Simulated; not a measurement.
# K2Mn2Sb2, r2SCAN with spin-orbit coupling: a self-consistent calculation at fixed positions

Program: an electronic-structure code (development build), plane waves with its own PAW datasets. The cell is a known structure type with other elements put in, at an estimated volume. It was generated, and needn't be a real material.

## Input

Lengths are in Å, energies in eV and positions fractional. Keys for the starting density, mixing and convergence are left out.

```yaml
crystal:
  lattice:
    - [4.533927, 0.0, 0.0]
    - [-2.266964, 3.926501, 0.0]
    - [0.0, 0.0, 10.485955]
  atoms:
    - { symbol: K, position: [0.0, 0.0, 0.0] }
    - { symbol: K, position: [0.0, 0.0, 0.5] }
    - { symbol: Mn, position: [0.3333, 0.6667, 0.75] }
    - { symbol: Mn, position: [0.6666, 0.3333, 0.25] }
    - { symbol: Sb, position: [0.3333, 0.6667, 0.25] }
    - { symbol: Sb, position: [0.6666, 0.3333, 0.75] }
kpoints:
  mp_grid: { grid: [5, 5, 2], shift: [0.0, 0.0, 0.5] }
magnetization:
  noncollinear: true
  spin_orbit: true
scf:
  occupations: { method: fermi_dirac }
hamiltonian:
  pseudopotentials: { kind: paw_fr }
  xc: r2scan
basis:
  ecutwfc: 500
```

## Result

- Free energy: -23862.0330 eV per cell, -3977.0055 eV per atom (its zero depends on the PAW datasets)
- Energy extrapolated to zero smearing: -23861.8038 eV per cell
- Valence electrons: 78
- k-points at the start of the run: 9
- Spin: spinor wavefunctions, with every site's spin moment under 0.01 μB

Electrons near each atom are the smooth valence density's integral over a sphere (radii in Å: K 1.40, Mn 1.40, Sb 1.40). The spheres may overlap, only waves up to 11 Å⁻¹ are summed, and the values aren't ionic charges.

| Atom | Electrons |
|---|---|
| K 1 | 7.84 |
| K 2 | 7.84 |
| Mn 3 | 14.22 |
| Mn 4 | 14.22 |
| Sb 5 | 13.23 |
| Sb 6 | 13.23 |

Long-wave Fourier components of the smooth valence density, as the integral over the cell of the density times exp(-iG·r), in electrons:

| h k l | d, Å | Re | Im |
|---|---|---|---|
| 0 0 2 | 5.243 | -36.8 | 0.00 |
| 0 1 0 | 3.926 | -10.4 | 0.00 |
| 1 0 0 | 3.926 | -10.4 | -0.01 |
| 1 -1 0 | 3.926 | -10.4 | -0.01 |
| 0 1 1 | 3.677 | -2.13 | 0.00 |
| 0 1 -1 | 3.677 | 2.13 | 0.00 |
| 1 0 1 | 3.677 | 2.13 | 0.00 |
| 1 0 -1 | 3.677 | -2.13 | 0.00 |
| 1 -1 1 | 3.677 | -2.13 | 0.00 |
| 1 -1 -1 | 3.677 | 2.13 | 0.00 |
| 0 1 2 | 3.143 | 30.4 | 0.00 |
| 0 1 -2 | 3.143 | 30.4 | 0.00 |
| 1 0 2 | 3.143 | 30.4 | 0.01 |
| 1 0 -2 | 3.143 | 30.4 | 0.01 |

A later search on this cell and these settings reached a lower state, so the state above isn't the ground state.
